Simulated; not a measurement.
# H2C3, PBE: a self-consistent calculation at fixed positions

Program: an electronic-structure code (development build), plane waves with its own PAW datasets. The cell is a known structure type with other elements put in, at an estimated volume. It was generated, and needn't be a real material.

## Input

Lengths are in Å, energies in eV and positions fractional. Keys for the starting density, mixing and convergence are left out.

```yaml
crystal:
  lattice:
    - [2.02181, 1.966986, 0.0]
    - [2.02181, -1.966986, 0.0]
    - [-1.027076, 0.0, -4.045529]
  atoms:
    - { symbol: H, position: [0.8087, 0.8087, 0.2011] }
    - { symbol: H, position: [0.1913, 0.1913, 0.7989] }
    - { symbol: C, position: [0.2989, 0.2989, 0.2615] }
    - { symbol: C, position: [0.7011, 0.7011, 0.7385] }
    - { symbol: C, position: [0.5, 0.5, 0.5] }
kpoints:
  mp_grid: { grid: [6, 6, 5], shift: [0.5, 0.5, 0.0] }
magnetization:
  spin_polarized: false
scf:
  occupations: { method: cold, width: 0.2485 }
  lower_state_search: "off"
hamiltonian:
  pseudopotentials: { kind: paw }
  xc: pbe
basis:
  ecutwfc: 420
```

## Result

- Free energy: -770.6633 eV per cell, -154.1327 eV per atom (its zero depends on the PAW datasets)
- Energy extrapolated to zero smearing: -770.6625 eV per cell
- Valence electrons: 14
- k-points at the start of the run: 54
- Spin: not polarised

Electrons near each atom are the smooth valence density's integral over a sphere (radii in Å: H 0.66, C 1.06). The spheres may overlap, only waves up to 11 Å⁻¹ are summed, and the values aren't ionic charges.

| Atom | Electrons |
|---|---|
| H 1 | 0.44 |
| H 2 | 0.44 |
| C 3 | 4.41 |
| C 4 | 4.41 |
| C 5 | 5.66 |

Long-wave Fourier components of the smooth valence density, as the integral over the cell of the density times exp(-iG·r), in electrons:

| h k l | d, Å | Re | Im |
|---|---|---|---|
| 0 0 1 | 4.045 | -2.83 | 0.00 |
| 0 1 0 | 2.776 | -3.06 | 0.00 |
| 1 0 0 | 2.776 | -3.06 | 0.00 |
| 0 1 -1 | 2.502 | 4.99 | 0.00 |
| 1 0 -1 | 2.502 | 4.99 | 0.00 |
| 0 1 1 | 2.123 | -0.26 | 0.00 |
| 1 0 1 | 2.123 | -0.26 | 0.00 |
| 0 0 2 | 2.023 | -1.43 | 0.00 |
| 1 -1 0 | 1.967 | 4.40 | 0.00 |
| 1 1 -1 | 1.963 | -3.12 | 0.00 |
| 1 1 0 | 1.960 | -0.90 | 0.00 |
| 0 1 -2 | 1.790 | -1.33 | 0.00 |
| 1 0 -2 | 1.790 | -1.33 | 0.00 |
| 1 -1 1 | 1.769 | -1.11 | 0.00 |

This state isn't known to be the ground state.
